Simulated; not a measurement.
# Bi4S4Br4, r2SCAN with spin-orbit coupling: a self-consistent calculation at fixed positions

Program: an electronic-structure code (development build), plane waves with its own PAW datasets. The cell matches entry 1535795 of the Crystallography Open Database, at 1.000 times its volume per atom.

## Input

Lengths are in Å, energies in eV and positions fractional. Keys for the starting density, mixing and convergence are left out.

```yaml
crystal:
  lattice:
    - [8.020067, 0.0, 0.0]
    - [0.0, 9.700081, 0.0]
    - [0.0, 0.0, 4.010034]
  atoms:
    - { symbol: Bi, position: [0.138, 0.135, 0.25] }
    - { symbol: Bi, position: [0.862, 0.865, 0.75] }
    - { symbol: Bi, position: [0.638, 0.365, 0.25] }
    - { symbol: Bi, position: [0.362, 0.635, 0.75] }
    - { symbol: S, position: [0.8, 0.04, 0.25] }
    - { symbol: S, position: [0.2, 0.96, 0.75] }
    - { symbol: S, position: [0.3, 0.46, 0.25] }
    - { symbol: S, position: [0.7, 0.54, 0.75] }
    - { symbol: Br, position: [0.48, 0.82, 0.25] }
    - { symbol: Br, position: [0.52, 0.18, 0.75] }
    - { symbol: Br, position: [0.98, 0.68, 0.25] }
    - { symbol: Br, position: [0.02, 0.32, 0.75] }
kpoints:
  mp_grid: { grid: [3, 2, 5], shift: [0.5, 0.5, 0.5] }
magnetization:
  noncollinear: true
  spin_orbit: true
scf:
  occupations: { method: cold, width: 0.1314 }
hamiltonian:
  pseudopotentials: { kind: paw_fr }
  xc: r2scan
basis:
  ecutwfc: 500
```

## Result

- Free energy: -64293.7306 eV per cell, -5357.8109 eV per atom (its zero depends on the PAW datasets)
- Energy extrapolated to zero smearing: -64293.7306 eV per cell
- Valence electrons: 112
- k-points at the start of the run: 6
- Spin: spinor wavefunctions, with every site's spin moment under 0.01 μB

Electrons near each atom are the smooth valence density's integral over a sphere (radii in Å: Bi 1.40, S 1.32, Br 1.40). The spheres may overlap, only waves up to 11 Å⁻¹ are summed, and the values aren't ionic charges.

| Atom | Electrons |
|---|---|
| Bi 1 | 12.68 |
| Bi 2 | 12.68 |
| Bi 3 | 12.68 |
| Bi 4 | 12.68 |
| S 5 | 5.26 |
| S 6 | 5.26 |
| S 7 | 5.26 |
| S 8 | 5.26 |
| Br 9 | 6.12 |
| Br 10 | 6.12 |
| Br 11 | 6.12 |
| Br 12 | 6.12 |

Long-wave Fourier components of the smooth valence density, as its integral over the cell times exp(-iG·r), in electrons:

| h k l | d, Å | Re | Im |
|---|---|---|---|
| 1 1 0 | 6.181 | 17.6 | 0.00 |
| 1 -1 0 | 6.181 | 17.6 | 0.00 |
| 0 2 0 | 4.850 | -3.01 | 0.00 |
| 1 2 0 | 4.150 | -22.0 | 0.00 |
| 1 -2 0 | 4.150 | 22.0 | 0.00 |
| 2 0 0 | 4.010 | -2.18 | 0.00 |
| 0 1 1 | 3.706 | -17.5 | 0.00 |
| 0 1 -1 | 3.706 | 17.5 | 0.00 |
| 2 1 0 | 3.706 | -29.5 | 0.00 |
| 2 -1 0 | 3.706 | 29.5 | 0.00 |
| 1 1 1 | 3.364 | -6.81 | 0.00 |
| 1 1 -1 | 3.364 | 6.81 | 0.00 |
| 1 -1 1 | 3.364 | -6.81 | 0.00 |
| 1 -1 -1 | 3.364 | 6.81 | 0.00 |

This state isn't known to be the ground state.
